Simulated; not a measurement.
# Lu2Cu2O8, a composed functional +U: a self-consistent calculation at fixed positions

Program: an electronic-structure code (development build), plane waves with its own PAW datasets. The cell is a known structure type with other elements put in, at an estimated volume. It was generated, and needn't be a real material.

## Input

Lengths are in Å, energies in eV and positions fractional. Keys for the starting density, mixing and convergence are left out.

```yaml
crystal:
  lattice:
    - [-3.46110012, 3.46110012, 3.07053695]
    - [3.46110012, -3.46110012, 3.07053695]
    - [3.46110012, 3.46110012, -3.07053695]
  atoms:
    - { symbol: Lu, position: [0.875, 0.125, 0.75] }
    - { symbol: Lu, position: [0.125, 0.875, 0.25] }
    - { symbol: Cu, position: [0.625, 0.375, 0.25] }
    - { symbol: Cu, position: [0.375, 0.625, 0.75] }
    - { symbol: O, position: [0.6401, 0.2039, 0.4362] }
    - { symbol: O, position: [0.2039, 0.2677, 0.5638] }
    - { symbol: O, position: [0.2677, 0.2039, 0.0638] }
    - { symbol: O, position: [0.2039, 0.6401, 0.9362] }
    - { symbol: O, position: [0.3599, 0.7961, 0.5638] }
    - { symbol: O, position: [0.7961, 0.3599, 0.0638] }
    - { symbol: O, position: [0.7323, 0.7961, 0.9362] }
    - { symbol: O, position: [0.7961, 0.7323, 0.4362] }
kpoints:
  mp_grid: { grid: [4, 4, 4], shift: [0.5, 0.5, 0.5] }
magnetization:
  spin_polarized: false
scf:
  occupations: { method: fermi_dirac }
  lower_state_search: "off"
hamiltonian:
  pseudopotentials: { kind: paw }
  xc: { exchange: rpw86, correlation: pbe }
  hubbard:
    projectors: all-electron-ortho-atomic
    sites:
      - { species: Cu, l: d, u_eff: 6.21 }
      - { species: O, l: p, u_eff: 1.18 }
basis:
  ecutwfc: 420
```

## Result

- Free energy: -47481.8193 eV per cell, -3956.8183 eV per atom (its zero depends on the PAW datasets)
- Energy extrapolated to zero smearing: -47481.6710 eV per cell
- Valence electrons: 136
- k-points at the start of the run: 11
- Spin: not polarised

Electrons near each atom are the smooth valence density's integral over a sphere (radii in Å: Lu 1.40, Cu 1.40, O 0.95). The spheres may overlap, only waves up to 11 Å⁻¹ are summed, and the values aren't ionic charges.

| Atom | Electrons |
|---|---|
| Lu 1 | 22.98 |
| Lu 2 | 22.98 |
| Cu 3 | 21.66 |
| Cu 4 | 21.66 |
| O 5 | 5.70 |
| O 6 | 5.70 |
| O 7 | 5.70 |
| O 8 | 5.70 |
| O 9 | 5.70 |
| O 10 | 5.70 |
| O 11 | 5.70 |
| O 12 | 5.70 |

Eigenvalues of the Hubbard occupation matrices (for one spin):

- Cu 3 3d: 0.81 0.81 0.92 0.99 0.99
- Cu 4 3d: 0.81 0.81 0.92 0.99 0.99
- O 5 2p: 0.71 0.83 0.87
- O 6 2p: 0.71 0.83 0.87
- O 7 2p: 0.71 0.83 0.87
- O 8 2p: 0.71 0.83 0.87
- O 9 2p: 0.71 0.83 0.87
- O 10 2p: 0.71 0.83 0.87
- O 11 2p: 0.71 0.83 0.87
- O 12 2p: 0.71 0.83 0.87

Long-wave Fourier components of the smooth valence density, as its integral over the cell times exp(-iG·r), in electrons:

| h k l | d, Å | Re | Im |
|---|---|---|---|
| 0 1 0 | 4.594 | 3.95 | 0.00 |
| 0 1 -1 | 4.594 | -3.95 | 0.00 |
| 1 0 0 | 4.594 | 3.95 | 0.00 |
| 1 0 -1 | 4.594 | 3.95 | 0.00 |
| 1 -1 1 | 3.461 | -72.9 | 0.00 |
| 1 -1 -1 | 3.461 | 72.9 | 0.00 |
| 0 1 1 | 2.764 | -5.95 | 0.00 |
| 0 1 -2 | 2.764 | 5.95 | 0.00 |
| 1 0 1 | 2.764 | 5.95 | 0.00 |
| 1 0 -2 | 2.764 | 5.95 | 0.00 |
| 1 -2 0 | 2.764 | 5.95 | 0.00 |
| 1 -2 1 | 2.764 | 5.95 | 0.00 |
| 2 -1 0 | 2.764 | 5.95 | 0.00 |
| 2 -1 -1 | 2.764 | -5.95 | 0.00 |

This state isn't known to be the ground state.
